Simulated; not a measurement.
# TbAl2B2, a composed functional: a self-consistent calculation at fixed positions

Program: an electronic-structure code (development build), plane waves with its own PAW datasets. The cell is a known structure type with other elements put in, at an estimated volume. It was generated, and needn't be a real material.

## Input

Lengths are in Å, energies in eV and positions fractional. Keys for the starting density, mixing and convergence are left out.

```yaml
crystal:
  lattice:
    - [1.943651, 3.366503, 0.0]
    - [-1.943651, 3.366503, 0.0]
    - [0.0, 0.0, 6.128262]
  atoms:
    - { symbol: Tb, position: [0.0, 0.0, 0.0] }
    - { symbol: Al, position: [0.3333, 0.3334, 0.6442] }
    - { symbol: Al, position: [0.6667, 0.6666, 0.3558] }
    - { symbol: B, position: [0.3333, 0.3334, 0.2602] }
    - { symbol: B, position: [0.6667, 0.6666, 0.7398] }
kpoints:
  mp_grid: { grid: [5, 5, 3], shift: [0.0, 0.0, 0.5] }
magnetization:
  spin_polarized: false
scf:
  occupations: { method: fermi_dirac }
  lower_state_search: "off"
hamiltonian:
  pseudopotentials: { kind: paw }
  xc:
    exchange: { pbe: { weight: 1.0, kappa: 0.515, mu: 0.213 } }
    correlation: pbe
basis:
  ecutwfc: 420
```

## Result

- Free energy: -11297.8069 eV per cell, -2259.5614 eV per atom (its zero depends on the PAW datasets)
- Energy extrapolated to zero smearing: -11297.4184 eV per cell
- Valence electrons: 31
- k-points at the start of the run: 24
- Spin: not polarised

Electrons near each atom are the smooth valence density's integral over a sphere (radii in Å: Tb 1.40, Al 1.40, B 1.15). The spheres may overlap, only waves up to 11 Å⁻¹ are summed, and the values aren't ionic charges.

| Atom | Electrons |
|---|---|
| Tb 1 | 16.90 |
| Al 2 | 2.24 |
| Al 3 | 2.24 |
| B 4 | 2.67 |
| B 5 | 2.67 |

Long-wave Fourier components of the smooth valence density, as its integral over the cell times exp(-iG·r), in electrons:

| h k l | d, Å | Re | Im |
|---|---|---|---|
| 0 0 1 | 6.128 | 13.7 | 0.00 |
| 1 0 0 | 3.366 | 10.1 | 0.00 |
| 1 1 0 | 3.366 | 10.1 | 0.00 |
| 0 1 0 | 3.366 | 10.1 | 0.00 |
| 0 0 2 | 3.064 | 8.60 | 0.00 |
| 1 0 1 | 2.951 | 10.0 | 0.00 |
| 1 0 -1 | 2.951 | 13.6 | 0.00 |
| 1 1 1 | 2.951 | 13.6 | 0.00 |
| 1 1 -1 | 2.951 | 10.0 | 0.00 |
| 0 1 1 | 2.951 | 10.0 | 0.00 |
| 0 1 -1 | 2.951 | 13.6 | 0.00 |
| 1 0 2 | 2.266 | 9.84 | 0.00 |
| 1 0 -2 | 2.266 | 9.55 | 0.00 |
| 1 1 2 | 2.266 | 9.55 | 0.00 |

This state isn't known to be the ground state.
